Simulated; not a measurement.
# Pt4Lu4Sn4, RPBE: a self-consistent calculation at fixed positions

Program: an electronic-structure code (development build), plane waves with its own PAW datasets. The cell is a slab in vacuum. It was generated, and needn't be a real material.

## Input

Lengths are in Å, energies in eV and positions fractional. Keys for the starting density, mixing and convergence are left out.

```yaml
crystal:
  lattice:
    - [8.614706, 0.0, 0.0]
    - [0.009029, 7.48803, 0.0]
    - [0.0, 0.0, 19.27767227]
  atoms:
    - { symbol: Pt, position: [0.066044, 0.135762, 0.44369976] }
    - { symbol: Pt, position: [0.570947, 0.340371, 0.5568822] }
    - { symbol: Pt, position: [0.436465, 0.649752, 0.44440458] }
    - { symbol: Pt, position: [0.935248, 0.850735, 0.55402317] }
    - { symbol: Lu, position: [0.692231, 0.029728, 0.4459989] }
    - { symbol: Lu, position: [0.173859, 0.475781, 0.5590754] }
    - { symbol: Lu, position: [0.822678, 0.519222, 0.44488795] }
    - { symbol: Lu, position: [0.310523, 0.980681, 0.55269446] }
    - { symbol: Sn, position: [0.366401, 0.252852, 0.4409246] }
    - { symbol: Sn, position: [0.883815, 0.230861, 0.55618106] }
    - { symbol: Sn, position: [0.119843, 0.76723, 0.44534263] }
    - { symbol: Sn, position: [0.61877, 0.744662, 0.55805421] }
kpoints:
  mp_grid: { grid: [2, 3, 1], shift: [0.5, 0.5, 0.0] }
magnetization:
  spin_polarized: false
scf:
  occupations: { method: fermi_dirac }
  lower_state_search: "off"
hamiltonian:
  pseudopotentials: { kind: paw }
  xc: rpbe
efield:
  axis: 3
  dipole_correction: true
basis:
  ecutwfc: 420
```

## Result

- Free energy: -133256.8058 eV per cell, -11104.7338 eV per atom (its zero depends on the PAW datasets)
- Energy extrapolated to zero smearing: -133256.6354 eV per cell
- Valence electrons: 228
- k-points at the start of the run: 3
- Spin: not polarised

Electrons near each atom are the smooth valence density's integral over a sphere (radii in Å: Pt 1.40, Lu 1.40, Sn 1.40). The spheres may overlap, only waves up to 11 Å⁻¹ are summed, and the values aren't ionic charges.

| Atom | Electrons |
|---|---|
| Pt 1 | 16.84 |
| Pt 2 | 16.73 |
| Pt 3 | 16.73 |
| Pt 4 | 16.81 |
| Lu 5 | 22.65 |
| Lu 6 | 22.63 |
| Lu 7 | 22.63 |
| Lu 8 | 22.67 |
| Sn 9 | 12.21 |
| Sn 10 | 12.28 |
| Sn 11 | 12.29 |
| Sn 12 | 12.20 |

Long-wave Fourier components of the smooth valence density, as its integral over the cell times exp(-iG·r), in electrons:

| h k l | d, Å | Re | Im |
|---|---|---|---|
| 0 0 1 | 19.278 | -211 | 0.32 |
| 0 0 2 | 9.639 | 165 | -0.50 |
| 1 0 0 | 8.615 | 5.18 | -0.09 |
| 1 0 1 | 7.865 | 1.81 | 0.00 |
| 1 0 -1 | 7.865 | -11.5 | -0.10 |
| 0 1 0 | 7.488 | 4.14 | -1.90 |
| 0 1 1 | 6.980 | -4.16 | 0.70 |
| 0 1 -1 | 6.980 | -4.30 | 2.44 |
| 0 0 3 | 6.426 | -101 | 0.43 |
| 1 0 2 | 6.423 | -8.94 | 0.35 |
| 1 0 -2 | 6.423 | 16.8 | 0.48 |
| 0 1 2 | 5.913 | 4.29 | 0.70 |
| 0 1 -2 | 5.913 | 4.63 | -2.04 |
| 1 1 0 | 5.655 | 2.01 | -0.77 |

This state isn't known to be the ground state.
